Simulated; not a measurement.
# F6Ni2, r2SCAN with spin-orbit coupling: a self-consistent calculation at fixed positions

Program: an electronic-structure code (development build), plane waves with its own PAW datasets. The cell is a known structure type with other elements put in, at an estimated volume. It was generated, and needn't be a real material.

## Input

Lengths are in Å, energies in eV and positions fractional. Keys for the starting density, mixing and convergence are left out.

```yaml
crystal:
  lattice:
    - [2.180587, -1.588655, -3.981321]
    - [0.0, 2.697922, -3.981321]
    - [3.122963, 1.588655, 3.981321]
  atoms:
    - { symbol: F, position: [0.917, 0.583, 0.75] }
    - { symbol: F, position: [0.25, 0.917, 0.75] }
    - { symbol: F, position: [0.583, 0.25, 0.75] }
    - { symbol: F, position: [0.083, 0.417, 0.25] }
    - { symbol: F, position: [0.75, 0.083, 0.25] }
    - { symbol: F, position: [0.417, 0.75, 0.25] }
    - { symbol: Ni, position: [0.0, 0.0, 0.0], spin: 2, spin_axis: [0.58884, 0.29955, 0.75069] }
    - { symbol: Ni, position: [0.5, 0.5, 0.5], spin: 2, spin_axis: [0.58884, 0.29955, 0.75069] }
kpoints:
  mp_grid: { grid: [5, 5, 4], shift: [0.5, 0.5, 0.5] }
magnetization:
  noncollinear: true
  spin_orbit: true
scf:
  occupations: { method: fermi_dirac }
hamiltonian:
  pseudopotentials: { kind: paw_fr }
  xc: r2scan
basis:
  ecutwfc: 500
```

## Result

- Free energy: -16543.1050 eV per cell, -2067.8881 eV per atom (its zero depends on the PAW datasets)
- Energy extrapolated to zero smearing: -16543.0624 eV per cell
- Valence electrons: 78
- k-points at the start of the run: 50
- Spin: spinor wavefunctions
- Total spin moment of the cell: about (1.2, 0.6, 1.5) μB

Electrons near each atom are the smooth valence density's integral over a sphere (radii in Å: F 0.96, Ni 1.38). The spheres may overlap, only waves up to 11 Å⁻¹ are summed, and the values aren't ionic charges. The spin moments are the program's own, under a smooth weight round each atom that overlaps its neighbours', so an atom can show some of a neighbour's spin and they needn't add up to the total.

| Atom | Electrons | Spin moment (x, y, z), μB |
|---|---|---|
| F 1 | 6.67 | 0.04, 0.02, 0.05 |
| F 2 | 6.67 | 0.04, 0.02, 0.05 |
| F 3 | 6.67 | 0.04, 0.02, 0.05 |
| F 4 | 6.67 | 0.04, 0.02, 0.05 |
| F 5 | 6.67 | 0.04, 0.02, 0.05 |
| F 6 | 6.67 | 0.04, 0.02, 0.05 |
| Ni 7 | 17.74 | 0.60, 0.30, 0.77 |
| Ni 8 | 17.74 | 0.60, 0.32, 0.77 |

Long-wave Fourier components of the smooth valence density, as its integral over the cell times exp(-iG·r), in electrons:

| h k l | d, Å | Re | Im |
|---|---|---|---|
| 0 1 -1 | 3.549 | 28.2 | 0.00 |
| 1 1 0 | 3.549 | 28.2 | 0.00 |
| 1 0 -1 | 3.549 | 28.2 | 0.00 |
| 1 0 1 | 2.629 | 24.8 | 0.00 |
| 0 1 1 | 2.629 | 24.8 | 0.00 |
| 1 1 -2 | 2.629 | 24.8 | 0.00 |
| 1 -1 0 | 2.405 | 9.60 | 0.00 |
| 2 1 -1 | 2.405 | 9.60 | 0.00 |
| 1 2 -1 | 2.405 | 9.60 | 0.00 |
| 0 0 2 | 2.259 | -4.00 | 0.00 |
| 1 -1 1 | 2.123 | 21.9 | 0.00 |
| 2 1 0 | 2.123 | -21.9 | 0.00 |
| 1 -1 -1 | 2.123 | -21.9 | 0.00 |
| 1 2 0 | 2.123 | 21.9 | 0.00 |

This state isn't known to be the ground state.
